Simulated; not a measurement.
# Yb4Sn2, PBE: a self-consistent calculation at fixed positions

Program: an electronic-structure code (development build), plane waves with its own PAW datasets. The cell is strained, with displaced atoms. It was generated, and needn't be a real material.

## Input

Lengths are in Å, energies in eV and positions fractional. Keys for the starting density, mixing and convergence are left out.

```yaml
crystal:
  lattice:
    - [2.777457, 4.75681, 0.044178]
    - [-2.628184, 4.670627, 0.001199]
    - [0.056518, 0.034452, 7.063275]
  atoms:
    - { symbol: Yb, position: [0.98331, 0.015826, 0.017533] }
    - { symbol: Yb, position: [0.977059, 0.017888, 0.500924] }
    - { symbol: Yb, position: [0.341844, 0.328983, 0.740827] }
    - { symbol: Yb, position: [0.680677, 0.654864, 0.264902] }
    - { symbol: Sn, position: [0.344379, 0.333351, 0.23861] }
    - { symbol: Sn, position: [0.635659, 0.638363, 0.743487] }
kpoints:
  mp_grid: { grid: [4, 4, 3], shift: [0.0, 0.5, 0.0] }
magnetization:
  spin_polarized: false
scf:
  occupations: { method: gaussian, width: 0.0734 }
  lower_state_search: "off"
hamiltonian:
  pseudopotentials: { kind: paw }
  xc: pbe
basis:
  ecutwfc: 420
```

## Result

- Free energy: -67231.7179 eV per cell, -11205.2863 eV per atom (its zero depends on the PAW datasets)
- Energy extrapolated to zero smearing: -67231.7126 eV per cell
- Valence electrons: 124
- k-points at the start of the run: 24
- Spin: not polarised

Electrons near each atom are the smooth valence density's integral over a sphere (radii in Å: Yb 1.40, Sn 1.40). The spheres may overlap, only waves up to 11 Å⁻¹ are summed, and the values aren't ionic charges.

| Atom | Electrons |
|---|---|
| Yb 1 | 22.01 |
| Yb 2 | 22.02 |
| Yb 3 | 22.07 |
| Yb 4 | 22.06 |
| Sn 5 | 12.30 |
| Sn 6 | 12.32 |

Long-wave Fourier components of the smooth valence density, as its integral over the cell times exp(-iG·r), in electrons:

| h k l | d, Å | Re | Im |
|---|---|---|---|
| 0 0 1 | 7.062 | -3.09 | -2.22 |
| 1 0 0 | 4.753 | 6.93 | 5.56 |
| 1 1 0 | 4.712 | 13.8 | 0.15 |
| 0 1 0 | 4.625 | 6.36 | -6.40 |
| 1 0 1 | 3.977 | 18.2 | -7.70 |
| 1 1 1 | 3.937 | -12.6 | 2.68 |
| 1 0 -1 | 3.910 | -15.8 | 2.98 |
| 1 1 -1 | 3.903 | 14.7 | -0.45 |
| 0 1 -1 | 3.885 | -14.1 | 0.64 |
| 0 1 1 | 3.853 | 16.7 | -2.97 |
| 0 0 2 | 3.531 | -18.6 | -4.93 |
| 1 0 2 | 2.860 | 51.7 | 0.67 |
| 1 1 2 | 2.838 | 55.9 | -2.88 |
| 0 1 -2 | 2.819 | 60.9 | 1.88 |

This state isn't known to be the ground state.
